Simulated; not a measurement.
# As2O8Sm2, r2SCAN: a self-consistent calculation at fixed positions

Program: an electronic-structure code (development build), plane waves with its own PAW datasets. The cell is a known structure type with other elements put in, then strained and with its atoms displaced. It was generated, and needn't be a real material.

## Input

Lengths are in Å, energies in eV and positions fractional. Keys for the starting density, mixing and convergence are left out.

```yaml
crystal:
  lattice:
    - [-3.652498, 3.680269, 3.285883]
    - [3.66923, -3.573755, 3.185163]
    - [3.658269, 3.579527, -3.166392]
  atoms:
    - { symbol: As, position: [0.498182, 0.503511, 0.003887] }
    - { symbol: As, position: [0.249082, 0.750993, 0.500943] }
    - { symbol: O, position: [0.501487, 0.3275, 0.173405] }
    - { symbol: O, position: [0.079632, 0.395635, 0.324603] }
    - { symbol: O, position: [0.148946, 0.332816, 0.81512] }
    - { symbol: O, position: [0.082315, 0.762979, 0.675641] }
    - { symbol: O, position: [0.237652, 0.924799, 0.320669] }
    - { symbol: O, position: [0.672649, 0.495355, 0.81917] }
    - { symbol: O, position: [0.601327, 0.915099, 0.681296] }
    - { symbol: O, position: [0.66302, 0.84699, 0.173392] }
    - { symbol: Sm, position: [0.005071, 0.002401, 0.003636] }
    - { symbol: Sm, position: [0.748595, 0.252198, 0.497422] }
kpoints:
  mp_grid: { grid: [4, 4, 4], shift: [0.0, 0.0, 0.5] }
magnetization:
  spin_polarized: false
scf:
  occupations: { method: fermi_dirac }
  lower_state_search: standard
hamiltonian:
  pseudopotentials: { kind: paw }
  xc: r2scan
basis:
  ecutwfc: 500
```

## Result

- Free energy: -30792.4739 eV per cell, -2566.0395 eV per atom (its zero depends on the PAW datasets)
- Energy extrapolated to zero smearing: -30792.2103 eV per cell
- Valence electrons: 110
- k-points at the start of the run: 32
- Spin: not polarised

Electrons near each atom are the smooth valence density's integral over a sphere (radii in Å: As 1.40, O 0.95, Sm 1.40). The spheres may overlap, only waves up to 11 Å⁻¹ are summed, and the values aren't ionic charges.

| Atom | Electrons |
|---|---|
| As 1 | 16.55 |
| As 2 | 16.42 |
| O 3 | 5.86 |
| O 4 | 5.77 |
| O 5 | 5.77 |
| O 6 | 5.83 |
| O 7 | 5.81 |
| O 8 | 5.76 |
| O 9 | 5.75 |
| O 10 | 5.81 |
| Sm 11 | 13.53 |
| Sm 12 | 13.51 |

Long-wave Fourier components of the smooth valence density, as its integral over the cell times exp(-iG·r), in electrons:

| h k l | d, Å | Re | Im |
|---|---|---|---|
| 0 0 1 | 5.160 | -0.03 | -0.35 |
| 1 -1 0 | 5.152 | 0.60 | 0.08 |
| 1 0 0 | 4.910 | -2.31 | -3.13 |
| 0 1 0 | 4.862 | -2.27 | 2.46 |
| 1 0 -1 | 4.837 | -2.78 | 1.97 |
| 0 1 -1 | 4.752 | -1.42 | -1.68 |
| 1 -1 -1 | 3.664 | 49.3 | 1.06 |
| 1 -1 1 | 3.628 | 48.6 | 0.09 |
| 1 1 -1 | 3.234 | -0.18 | 0.23 |
| 1 0 1 | 2.944 | -9.34 | 8.60 |
| 0 1 1 | 2.943 | -8.96 | -8.51 |
| 2 -1 0 | 2.936 | -9.11 | 7.23 |
| 2 -1 -1 | 2.929 | -7.78 | -9.58 |
| 1 -2 0 | 2.905 | -8.44 | 7.48 |

This state isn't known to be the ground state.
